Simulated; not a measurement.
# AuAgCs2Cl6, r2SCAN: a self-consistent calculation at fixed positions

Program: an electronic-structure code (development build), plane waves with its own PAW datasets. The cell is strained, with displaced atoms. It was generated, and needn't be a real material.

## Input

Lengths are in Å, energies in eV and positions fractional. Keys for the starting density, mixing and convergence are left out.

```yaml
crystal:
  lattice:
    - [-0.01785, 7.350003, 0.059921]
    - [7.476387, -0.01785, 0.093588]
    - [3.659458, 3.621379, -5.539205]
  atoms:
    - { symbol: Au, position: [0.004117, 0.965685, 0.009042] }
    - { symbol: Ag, position: [0.488102, 0.513342, 0.972887] }
    - { symbol: Cs, position: [0.741123, 0.222809, 0.50912] }
    - { symbol: Cs, position: [0.28063, 0.746072, 0.454412] }
    - { symbol: Cl, position: [0.281851, 0.256295, 0.412867] }
    - { symbol: Cl, position: [0.749026, 0.717594, 0.594305] }
    - { symbol: Cl, position: [0.256431, 0.229827, 0.968714] }
    - { symbol: Cl, position: [0.228359, 0.789199, 0.01909] }
    - { symbol: Cl, position: [0.809902, 0.812861, 0.961825] }
    - { symbol: Cl, position: [0.785817, 0.250901, 0.986766] }
kpoints:
  mp_grid: { grid: [3, 3, 3], shift: [0.0, 0.0, 0.5] }
magnetization:
  spin_polarized: false
scf:
  occupations: { method: fermi_dirac }
  lower_state_search: "off"
hamiltonian:
  pseudopotentials: { kind: paw }
  xc: r2scan
basis:
  ecutwfc: 500
```

## Result

- Free energy: -38651.7747 eV per cell, -3865.1775 eV per atom (its zero depends on the PAW datasets)
- Energy extrapolated to zero smearing: -38651.7698 eV per cell
- Valence electrons: 98
- k-points at the start of the run: 14
- Spin: not polarised

Electrons near each atom are the smooth valence density's integral over a sphere (radii in Å: Au 1.40, Ag 1.40, Cs 1.40, Cl 1.28). The spheres may overlap, only waves up to 11 Å⁻¹ are summed, and the values aren't ionic charges.

| Atom | Electrons |
|---|---|
| Au 1 | 18.16 |
| Ag 2 | 18.08 |
| Cs 3 | 6.67 |
| Cs 4 | 6.67 |
| Cl 5 | 6.21 |
| Cl 6 | 6.32 |
| Cl 7 | 6.19 |
| Cl 8 | 6.41 |
| Cl 9 | 6.46 |
| Cl 10 | 6.13 |

Long-wave Fourier components of the smooth valence density, as the integral over the cell of the density times exp(-iG·r), in electrons:

| h k l | d, Å | Re | Im |
|---|---|---|---|
| 0 1 0 | 6.295 | 3.33 | 4.18 |
| 1 0 0 | 6.195 | 0.92 | -1.97 |
| 0 1 1 | 6.152 | 0.94 | 0.88 |
| 1 0 1 | 6.104 | -3.28 | -4.80 |
| 0 0 1 | 5.614 | 33.1 | 2.99 |
| 1 -1 0 | 5.254 | 31.4 | -2.96 |
| 1 1 1 | 5.227 | 31.4 | 1.77 |
| 1 1 0 | 3.882 | 28.9 | 4.18 |
| 1 -1 1 | 3.848 | 28.1 | 2.46 |
| 1 -1 -1 | 3.825 | 28.7 | -7.34 |
| 1 1 2 | 3.771 | 30.3 | 5.65 |
| 0 2 1 | 3.737 | 27.6 | 11.5 |
| 2 0 1 | 3.675 | 26.6 | 3.66 |
| 0 1 -1 | 3.381 | 4.75 | 6.65 |

This state isn't known to be the ground state.
